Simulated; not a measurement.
# Pd4Nd, LDA with spin-orbit coupling: a self-consistent calculation at fixed positions

Program: an electronic-structure code (development build), plane waves with its own PAW datasets. The cell is a known structure type with other elements put in, then strained and with its atoms displaced. It was generated, and needn't be a real material.

## Input

Lengths are in Å, energies in eV and positions fractional. Keys for the starting density, mixing and convergence are left out.

```yaml
crystal:
  lattice:
    - [-0.022719, 0.026535, 4.039158]
    - [3.180136, -3.212078, 1.980324]
    - [3.217384, 3.226608, -2.016538]
  atoms:
    - { symbol: Pd, position: [0.442476, 0.77048, 0.608214], spin: 1, spin_axis: [0.64569, 0.64754, -0.40469] }
    - { symbol: Pd, position: [0.173343, 0.400707, 0.810854], spin: 1, spin_axis: [0.64569, 0.64754, -0.40469] }
    - { symbol: Pd, position: [0.57782, 0.228979, 0.413098], spin: 1, spin_axis: [0.64569, 0.64754, -0.40469] }
    - { symbol: Pd, position: [0.808315, 0.611264, 0.184334], spin: 1, spin_axis: [0.64569, 0.64754, -0.40469] }
    - { symbol: Nd, position: [0.981897, 0.051073, 0.000901], spin: 3, spin_axis: [0.64569, 0.64754, -0.40469] }
kpoints:
  mp_grid: { grid: [5, 4, 4], shift: [0.0, 0.5, 0.0] }
magnetization:
  noncollinear: true
  spin_orbit: true
scf:
  occupations: { method: fermi_dirac }
hamiltonian:
  pseudopotentials: { kind: paw_fr }
  xc: lda
basis:
  ecutwfc: 420
```

## Result

- Free energy: -34539.3203 eV per cell, -6907.8641 eV per atom (its zero depends on the PAW datasets)
- Energy extrapolated to zero smearing: -34539.1343 eV per cell
- Valence electrons: 86
- k-points at the start of the run: 80
- Spin: spinor wavefunctions
- Total spin moment of the cell: about (-1.4, 1.8, -1.7) μB

Electrons near each atom are the smooth valence density's integral over a sphere (radii in Å: Pd 1.40, Nd 1.40). The spheres may overlap, only waves up to 11 Å⁻¹ are summed, and the values aren't ionic charges. The spin moments are the program's own, under a smooth weight round each atom that overlaps its neighbours', so an atom can show some of a neighbour's spin and they needn't add up to the total.

| Atom | Electrons | Spin moment (x, y, z), μB |
|---|---|---|
| Pd 1 | 17.35 | 0.01, -0.02, 0.02 |
| Pd 2 | 17.46 | 0.01, -0.02, 0.02 |
| Pd 3 | 17.40 | 0.01, -0.02, 0.02 |
| Pd 4 | 17.40 | 0.02, -0.02, 0.02 |
| Nd 5 | 11.86 | -1.37, 1.67, -1.64 |

Long-wave Fourier components of the smooth valence density, as its integral over the cell times exp(-iG·r), in electrons:

| h k l | d, Å | Re | Im |
|---|---|---|---|
| 0 0 1 | 4.558 | -2.93 | 1.73 |
| 0 1 0 | 4.537 | -10.2 | -2.18 |
| 1 0 0 | 3.446 | -5.15 | 2.98 |
| 1 0 -1 | 3.433 | 3.21 | 0.22 |
| 1 1 -1 | 3.405 | -10.4 | -1.62 |
| 1 1 0 | 3.398 | -7.73 | -2.49 |
| 0 1 -1 | 3.232 | -3.25 | -0.35 |
| 0 1 1 | 3.199 | -3.47 | -1.33 |
| 1 -1 0 | 2.364 | -1.27 | 2.97 |
| 1 0 1 | 2.358 | 40.7 | -0.54 |
| 1 -1 -1 | 2.353 | 39.0 | 3.38 |
| 1 0 -2 | 2.345 | -11.3 | 0.20 |
| 1 1 -2 | 2.343 | 39.9 | 0.28 |
| 1 1 1 | 2.336 | -4.07 | -2.20 |

This state isn't known to be the ground state. An open f shell has many self-consistent states, and a run often ends in a higher one.
